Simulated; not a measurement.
# Ir8Cl8, a composed functional: a self-consistent calculation at fixed positions

Program: an electronic-structure code (development build), plane waves with its own PAW datasets. The cell is a known structure type with other elements put in, then strained and with its atoms displaced. It was generated, and needn't be a real material.

## Input

Lengths are in Å, energies in eV and positions fractional. Keys for the starting density, mixing and convergence are left out.

```yaml
crystal:
  lattice:
    - [5.72075, 0.083468, 8.776156]
    - [0.013625, 3.730155, 0.026431]
    - [-4.9941, 0.044273, 8.789514]
  atoms:
    - { symbol: Ir, position: [0.175989, 0.33995, 0.415403] }
    - { symbol: Ir, position: [0.819596, 0.855764, 0.086185] }
    - { symbol: Ir, position: [0.817789, 0.639733, 0.596095] }
    - { symbol: Ir, position: [0.17416, 0.131871, 0.911499] }
    - { symbol: Ir, position: [0.306618, 0.619515, 0.116401] }
    - { symbol: Ir, position: [0.722041, 0.110868, 0.354833] }
    - { symbol: Ir, position: [0.715792, 0.344827, 0.849886] }
    - { symbol: Ir, position: [0.294207, 0.901264, 0.632654] }
    - { symbol: Cl, position: [0.077678, 0.127263, 0.623846] }
    - { symbol: Cl, position: [0.921506, 0.632297, 0.877487] }
    - { symbol: Cl, position: [0.915304, 0.832521, 0.374345] }
    - { symbol: Cl, position: [0.10564, 0.352174, 0.107806] }
    - { symbol: Cl, position: [0.462691, 0.856619, 0.164915] }
    - { symbol: Cl, position: [0.540424, 0.362758, 0.343147] }
    - { symbol: Cl, position: [0.541826, 0.143103, 0.838634] }
    - { symbol: Cl, position: [0.449372, 0.631845, 0.659702] }
kpoints:
  mp_grid: { grid: [2, 5, 2], shift: [0.5, 0.0, 0.0] }
magnetization:
  spin_polarized: false
scf:
  occupations: { method: fermi_dirac }
  lower_state_search: "off"
hamiltonian:
  pseudopotentials: { kind: paw }
  xc: { exchange: rpbe, correlation: none }
basis:
  ecutwfc: 420
```

## Result

- Free energy: -103062.3444 eV per cell, -6441.3965 eV per atom (its zero depends on the PAW datasets)
- Energy extrapolated to zero smearing: -103061.8278 eV per cell
- Valence electrons: 192
- k-points at the start of the run: 10
- Spin: not polarised

Electrons near each atom are the smooth valence density's integral over a sphere (radii in Å: Ir 1.40, Cl 1.28). The spheres may overlap, only waves up to 11 Å⁻¹ are summed, and the values aren't ionic charges.

| Atom | Electrons |
|---|---|
| Ir 1 | 15.83 |
| Ir 2 | 15.86 |
| Ir 3 | 15.81 |
| Ir 4 | 16.05 |
| Ir 5 | 15.83 |
| Ir 6 | 15.86 |
| Ir 7 | 15.99 |
| Ir 8 | 16.00 |
| Cl 9 | 6.59 |
| Cl 10 | 6.53 |
| Cl 11 | 6.50 |
| Cl 12 | 6.76 |
| Cl 13 | 6.38 |
| Cl 14 | 6.34 |
| Cl 15 | 6.50 |
| Cl 16 | 6.52 |

Long-wave Fourier components of the smooth valence density, as its integral over the cell times exp(-iG·r), in electrons:

| h k l | d, Å | Re | Im |
|---|---|---|---|
| 1 0 0 | 9.309 | 8.76 | 0.65 |
| 0 0 1 | 8.983 | 1.26 | 2.97 |
| 1 0 1 | 8.783 | 0.06 | 0.07 |
| 1 0 -1 | 5.353 | -1.38 | -2.43 |
| 2 0 1 | 5.226 | 1.05 | -0.79 |
| 1 0 2 | 5.053 | -1.39 | -5.14 |
| 2 0 0 | 4.654 | -51.8 | 4.15 |
| 0 0 2 | 4.492 | 8.10 | -1.28 |
| 2 0 2 | 4.391 | 38.9 | 1.30 |
| 0 1 0 | 3.730 | 4.07 | -2.38 |
| 2 0 -1 | 3.525 | -0.82 | 1.49 |
| 1 1 0 | 3.478 | -4.26 | -1.52 |
| 1 0 -2 | 3.470 | 35.8 | -11.0 |
| 3 0 1 | 3.464 | -0.42 | 2.24 |

This state isn't known to be the ground state.
